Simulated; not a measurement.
# Al2LuGe2, PBE: a self-consistent calculation at fixed positions

Program: an electronic-structure code (development build), plane waves with its own PAW datasets. The cell is strained, with displaced atoms. It was generated, and needn't be a real material.

## Input

Lengths are in Å, energies in eV and positions fractional. Keys for the starting density, mixing and convergence are left out.

```yaml
crystal:
  lattice:
    - [3.950897, -0.090094, 0.002762]
    - [-2.053472, 3.589597, 0.06295]
    - [0.004393, 0.11812, 6.551035]
  atoms:
    - { symbol: Al, position: [0.360063, 0.667294, 0.635751] }
    - { symbol: Al, position: [0.619082, 0.284317, 0.366374] }
    - { symbol: Lu, position: [0.017877, 0.016583, 0.968467] }
    - { symbol: Ge, position: [0.414838, 0.692383, 0.233799] }
    - { symbol: Ge, position: [0.633862, 0.336259, 0.746371] }
kpoints:
  mp_grid: { grid: [5, 5, 3], shift: [0.0, 0.5, 0.0] }
magnetization:
  spin_polarized: false
scf:
  occupations: { method: fermi_dirac }
  lower_state_search: "off"
hamiltonian:
  pseudopotentials: { kind: paw }
  xc: pbe
basis:
  ecutwfc: 420
```

## Result

- Free energy: -24397.7142 eV per cell, -4879.5428 eV per atom (its zero depends on the PAW datasets)
- Energy extrapolated to zero smearing: -24397.6937 eV per cell
- Valence electrons: 59
- k-points at the start of the run: 38
- Spin: not polarised

Electrons near each atom are the smooth valence density's integral over a sphere (radii in Å: Al 1.40, Lu 1.40, Ge 1.40). The spheres may overlap, only waves up to 11 Å⁻¹ are summed, and the values aren't ionic charges.

| Atom | Electrons |
|---|---|
| Al 1 | 2.41 |
| Al 2 | 2.27 |
| Lu 3 | 23.09 |
| Ge 4 | 13.35 |
| Ge 5 | 13.55 |

Long-wave Fourier components of the smooth valence density, as its integral over the cell times exp(-iG·r), in electrons:

| h k l | d, Å | Re | Im |
|---|---|---|---|
| 0 0 1 | 6.548 | 20.4 | 4.55 |
| 0 1 0 | 3.540 | 8.79 | -1.20 |
| 1 -1 0 | 3.516 | 13.0 | 0.24 |
| 1 0 0 | 3.384 | 1.27 | 0.34 |
| 0 0 2 | 3.274 | -3.81 | 4.45 |
| 0 1 1 | 3.162 | 34.8 | 1.07 |
| 1 -1 -1 | 3.118 | -1.11 | -1.26 |
| 1 -1 1 | 3.078 | 35.7 | 3.35 |
| 0 1 -1 | 3.068 | -0.28 | -2.27 |
| 1 0 1 | 3.031 | 5.32 | 2.70 |
| 1 0 -1 | 2.983 | 27.6 | -7.73 |
| 0 1 2 | 2.448 | 23.1 | 4.68 |
| 1 -1 -2 | 2.415 | 16.1 | -6.32 |
| 1 -1 2 | 2.377 | 18.7 | 5.84 |

This state isn't known to be the ground state.
